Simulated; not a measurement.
# CaF8B2, a composed functional: a self-consistent calculation at fixed positions

Program: an electronic-structure code (development build), plane waves with its own PAW datasets. The cell is a crystal's, with a point defect. It was generated, and needn't be a real material.

## Input

Lengths are in Å, energies in eV and positions fractional. Keys for the starting density, mixing and convergence are left out.

```yaml
crystal:
  lattice:
    - [-0.117423, 4.899259, 0.103878]
    - [6.071139, -2.596166, 0.026425]
    - [1.648389, -0.133116, -4.188114]
  atoms:
    - { symbol: Ca, position: [0.976162, 0.999163, 0.03364] }
    - { symbol: F, position: [0.623062, 0.202385, 0.094653] }
    - { symbol: F, position: [0.409805, 0.797586, 0.963201] }
    - { symbol: F, position: [0.784087, 0.533679, 0.175385] }
    - { symbol: F, position: [0.235915, 0.442193, 0.865694] }
    - { symbol: F, position: [0.361066, 0.207972, 0.452132] }
    - { symbol: F, position: [0.107527, 0.765318, 0.55105] }
    - { symbol: F, position: [0.603397, 0.782774, 0.541523] }
    - { symbol: F, position: [0.852647, 0.237084, 0.483029] }
    - { symbol: B, position: [0.66562, 0.31845, 0.276039] }
    - { symbol: B, position: [0.373991, 0.754273, 0.694615] }
kpoints:
  mp_grid: { grid: [4, 3, 4], shift: [0.5, 0.0, 0.0] }
magnetization:
  spin_polarized: false
scf:
  occupations: { method: fermi_dirac }
  lower_state_search: "off"
hamiltonian:
  pseudopotentials: { kind: paw }
  xc: { exchange: rpbe, correlation: lda }
basis:
  ecutwfc: 420
```

## Result

- Free energy: -8731.6820 eV per cell, -793.7893 eV per atom (its zero depends on the PAW datasets)
- Energy extrapolated to zero smearing: -8731.6820 eV per cell
- Valence electrons: 72
- k-points at the start of the run: 24
- Spin: not polarised

Electrons near each atom are the smooth valence density's integral over a sphere (radii in Å: Ca 1.40, F 0.96, B 1.15). The spheres may overlap, only waves up to 11 Å⁻¹ are summed, and the values aren't ionic charges.

| Atom | Electrons |
|---|---|
| Ca 1 | 8.16 |
| F 2 | 7.01 |
| F 3 | 6.91 |
| F 4 | 7.02 |
| F 5 | 6.75 |
| F 6 | 6.84 |
| F 7 | 6.83 |
| F 8 | 6.96 |
| F 9 | 6.90 |
| B 10 | 7.78 |
| B 11 | 6.17 |

Long-wave Fourier components of the smooth valence density, as its integral over the cell times exp(-iG·r), in electrons:

| h k l | d, Å | Re | Im |
|---|---|---|---|
| 0 1 0 | 5.622 | 2.31 | -0.96 |
| 1 -1 0 | 4.534 | -5.77 | 1.14 |
| 1 0 0 | 4.438 | -3.36 | 2.17 |
| 0 0 1 | 4.206 | -0.05 | -3.39 |
| 0 1 1 | 4.141 | -11.2 | -0.46 |
| 1 -1 -1 | 3.410 | 15.0 | 2.77 |
| 1 0 1 | 3.217 | 12.6 | -0.22 |
| 1 -2 0 | 3.018 | 7.73 | 1.22 |
| 1 1 0 | 2.934 | 5.73 | -0.45 |
| 1 -2 -1 | 2.920 | 0.88 | 5.57 |
| 1 0 -1 | 2.912 | -13.7 | -0.32 |
| 0 1 -1 | 2.911 | 7.74 | 0.34 |
| 0 2 1 | 2.846 | 13.8 | -0.12 |
| 1 -1 1 | 2.836 | -12.6 | 3.96 |

This state isn't known to be the ground state.
